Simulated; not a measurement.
# Si2OK2Pb2S, a composed functional: a self-consistent calculation at fixed positions

Program: an electronic-structure code (development build), plane waves with its own PAW datasets. The cell is a crystal's, with a point defect. It was generated, and needn't be a real material.

## Input

Lengths are in Å, energies in eV and positions fractional. Keys for the starting density, mixing and convergence are left out.

```yaml
crystal:
  lattice:
    - [2.894142, 4.912688, 0.03277]
    - [-2.910096, 4.921899, -0.045746]
    - [0.105849, -0.0101, 7.758095]
  atoms:
    - { symbol: Si, position: [0.997004, 0.996667, 0.279017] }
    - { symbol: Si, position: [0.006868, 0.995191, 0.717336] }
    - { symbol: O, position: [0.994263, 0.001219, 0.50241] }
    - { symbol: K, position: [0.333148, 0.336308, 0.503017] }
    - { symbol: K, position: [0.672422, 0.663344, 0.500402] }
    - { symbol: Pb, position: [0.330193, 0.338731, 0.996339] }
    - { symbol: Pb, position: [0.663727, 0.66839, 0.992199] }
    - { symbol: S, position: [0.078225, 0.035305, 0.979248] }
kpoints:
  mp_grid: { grid: [4, 4, 3], shift: [0.0, 0.0, 0.0] }
magnetization:
  spin_polarized: false
scf:
  occupations: { method: methfessel_paxton, width: 0.0487 }
  lower_state_search: "off"
hamiltonian:
  pseudopotentials: { kind: paw }
  xc: { exchange: { pbe: 0.69, rpbe: 0.31 }, correlation: pbe }
basis:
  ecutwfc: 420
```

## Result

- Free energy: -29642.5984 eV per cell, -3705.3248 eV per atom (its zero depends on the PAW datasets)
- Energy extrapolated to zero smearing: -29642.5979 eV per cell
- Valence electrons: 66
- k-points at the start of the run: 26
- Spin: not polarised

Electrons near each atom are the smooth valence density's integral over a sphere (radii in Å: Si 1.40, O 0.95, K 1.40, Pb 1.40, S 1.32). The spheres may overlap, only waves up to 11 Å⁻¹ are summed, and the values aren't ionic charges.

| Atom | Electrons |
|---|---|
| Si 1 | 3.62 |
| Si 2 | 4.11 |
| O 3 | 5.82 |
| K 4 | 7.83 |
| K 5 | 7.83 |
| Pb 6 | 11.93 |
| Pb 7 | 11.89 |
| S 8 | 5.46 |

Long-wave Fourier components of the smooth valence density, as its integral over the cell times exp(-iG·r), in electrons:

| h k l | d, Å | Re | Im |
|---|---|---|---|
| 0 0 1 | 7.756 | 7.52 | 1.82 |
| 0 1 0 | 5.005 | -3.39 | -0.64 |
| 1 0 0 | 4.991 | -3.11 | -2.03 |
| 1 1 0 | 4.917 | -3.72 | -2.45 |
| 0 1 -1 | 4.253 | -5.51 | -0.77 |
| 1 0 1 | 4.240 | -5.93 | -2.24 |
| 0 1 1 | 4.159 | -5.60 | -0.48 |
| 1 1 -1 | 4.158 | -6.76 | -2.78 |
| 1 0 -1 | 4.155 | -6.35 | -2.41 |
| 1 1 1 | 4.148 | -5.69 | -2.67 |
| 0 0 2 | 3.878 | 35.4 | 1.78 |
| 0 1 -2 | 3.103 | -7.81 | -0.65 |
| 1 0 2 | 3.095 | -8.03 | -1.17 |
| 1 1 -2 | 3.049 | -8.94 | -1.42 |

This state isn't known to be the ground state.
